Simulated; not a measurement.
# MoGa3, r2SCAN: a self-consistent calculation at fixed positions

Program: an electronic-structure code (development build), plane waves with its own PAW datasets. The cell is a known structure type with other elements put in, at an estimated volume. It was generated, and needn't be a real material.

## Input

Lengths are in Å, energies in eV and positions fractional. Keys for the starting density, mixing and convergence are left out.

```yaml
crystal:
  lattice:
    - [3.995267, 0.0, 0.0]
    - [0.0, 3.995267, 0.0]
    - [0.0, 0.0, 3.995267]
  atoms:
    - { symbol: Mo, position: [0.0, 0.0, 0.0] }
    - { symbol: Ga, position: [0.0, 0.5, 0.5] }
    - { symbol: Ga, position: [0.5, 0.0, 0.5] }
    - { symbol: Ga, position: [0.5, 0.5, 0.0] }
kpoints:
  mp_grid: { grid: [5, 5, 5], shift: [0.0, 0.0, 0.0] }
magnetization:
  spin_polarized: false
scf:
  occupations: { method: fermi_dirac }
  lower_state_search: "off"
hamiltonian:
  pseudopotentials: { kind: paw }
  xc: r2scan
basis:
  ecutwfc: 500
```

## Result

- Free energy: -16337.7125 eV per cell, -4084.4281 eV per atom (its zero depends on the PAW datasets)
- Energy extrapolated to zero smearing: -16337.6448 eV per cell
- Valence electrons: 53
- k-points at the start of the run: 10
- Spin: not polarised

Electrons near each atom are the smooth valence density's integral over a sphere (radii in Å: Mo 1.40, Ga 1.40). The spheres may overlap, only waves up to 11 Å⁻¹ are summed, and the values aren't ionic charges.

| Atom | Electrons |
|---|---|
| Mo 1 | 12.56 |
| Ga 2 | 12.06 |
| Ga 3 | 12.06 |
| Ga 4 | 12.06 |

Long-wave Fourier components of the smooth valence density, as its integral over the cell times exp(-iG·r), in electrons:

| h k l | d, Å | Re | Im |
|---|---|---|---|
| 0 0 1 | 3.995 | -0.53 | 0.00 |
| 0 1 0 | 3.995 | -0.53 | 0.00 |
| 1 0 0 | 3.995 | -0.53 | 0.00 |
| 0 1 1 | 2.825 | -1.59 | 0.00 |
| 0 1 -1 | 2.825 | -1.59 | 0.00 |
| 1 0 1 | 2.825 | -1.59 | 0.00 |
| 1 0 -1 | 2.825 | -1.59 | 0.00 |
| 1 1 0 | 2.825 | -1.59 | 0.00 |
| 1 -1 0 | 2.825 | -1.59 | 0.00 |
| 1 1 1 | 2.307 | 28.6 | 0.00 |
| 1 1 -1 | 2.307 | 28.6 | 0.00 |
| 1 -1 1 | 2.307 | 28.6 | 0.00 |
| 1 -1 -1 | 2.307 | 28.6 | 0.00 |
| 0 0 2 | 1.998 | 25.0 | 0.00 |

This state isn't known to be the ground state.
